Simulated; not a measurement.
# Te4Na8, a composed functional: a self-consistent calculation at fixed positions

Program: an electronic-structure code (development build), plane waves with its own PAW datasets. The cell is a known structure type with other elements put in, at an estimated volume, with no exact symmetry. It was generated, and needn't be a real material.

## Input

Lengths are in Å, energies in eV and positions fractional. Keys for the starting density, mixing and convergence are left out.

```yaml
crystal:
  lattice:
    - [7.01963749, 0.04087508, 0.00912139]
    - [0.02510918, 4.27034454, 0.01233823]
    - [0.01091354, 0.02403188, 8.33719821]
  atoms:
    - { symbol: Te, position: [0.235969, 0.235592, 0.897037] }
    - { symbol: Te, position: [0.251857, 0.7875, 0.389751] }
    - { symbol: Te, position: [0.760011, 0.257445, 0.601691] }
    - { symbol: Te, position: [0.745291, 0.713305, 0.111814] }
    - { symbol: Na, position: [0.145185, 0.250964, 0.576758] }
    - { symbol: Na, position: [0.369584, 0.762863, 0.079262] }
    - { symbol: Na, position: [0.640106, 0.246563, 0.922438] }
    - { symbol: Na, position: [0.843431, 0.733628, 0.433024] }
    - { symbol: Na, position: [0.016963, 0.253796, 0.186924] }
    - { symbol: Na, position: [0.478635, 0.742756, 0.678299] }
    - { symbol: Na, position: [0.516969, 0.210491, 0.317692] }
    - { symbol: Na, position: [0.981724, 0.734618, 0.814363] }
kpoints:
  mp_grid: { grid: [3, 4, 2], shift: [0.5, 0.0, 0.0] }
magnetization:
  spin_polarized: false
scf:
  occupations: { method: fermi_dirac }
  lower_state_search: "off"
hamiltonian:
  pseudopotentials: { kind: paw }
  xc:
    exchange: { pbe: { weight: 1.0, kappa: 0.563, mu: 0.1282 } }
    correlation: pbesol
basis:
  ecutwfc: 420
```

## Result

- Free energy: -39426.0085 eV per cell, -3285.5007 eV per atom (its zero depends on the PAW datasets)
- Energy extrapolated to zero smearing: -39426.0085 eV per cell
- Valence electrons: 136
- k-points at the start of the run: 14
- Spin: not polarised

Electrons near each atom are the smooth valence density's integral over a sphere (radii in Å: Te 1.40, Na 1.40). The spheres may overlap, only waves up to 11 Å⁻¹ are summed, and the values aren't ionic charges.

| Atom | Electrons |
|---|---|
| Te 1 | 14.37 |
| Te 2 | 14.39 |
| Te 3 | 14.40 |
| Te 4 | 14.38 |
| Na 5 | 8.65 |
| Na 6 | 8.65 |
| Na 7 | 8.58 |
| Na 8 | 8.68 |
| Na 9 | 8.42 |
| Na 10 | 8.38 |
| Na 11 | 8.45 |
| Na 12 | 8.42 |

Long-wave Fourier components of the smooth valence density, as its integral over the cell times exp(-iG·r), in electrons:

| h k l | d, Å | Re | Im |
|---|---|---|---|
| 0 0 1 | 8.337 | -1.05 | -1.02 |
| 1 0 0 | 7.019 | 0.33 | 0.53 |
| 1 0 1 | 5.376 | -4.35 | 1.47 |
| 1 0 -1 | 5.363 | -4.87 | -3.20 |
| 0 1 0 | 4.270 | 1.15 | -0.47 |
| 0 0 2 | 4.168 | 8.56 | -0.81 |
| 0 1 1 | 3.809 | 12.5 | -2.43 |
| 0 1 -1 | 3.792 | -17.1 | 1.64 |
| 1 1 0 | 3.667 | -3.79 | -10.5 |
| 1 -1 0 | 3.629 | -2.41 | -4.27 |
| 1 0 2 | 3.588 | 21.6 | 1.45 |
| 1 0 -2 | 3.580 | -22.6 | 0.58 |
| 2 0 0 | 3.510 | -21.6 | -0.64 |
| 1 1 1 | 3.365 | -16.8 | 1.53 |

This state isn't known to be the ground state.
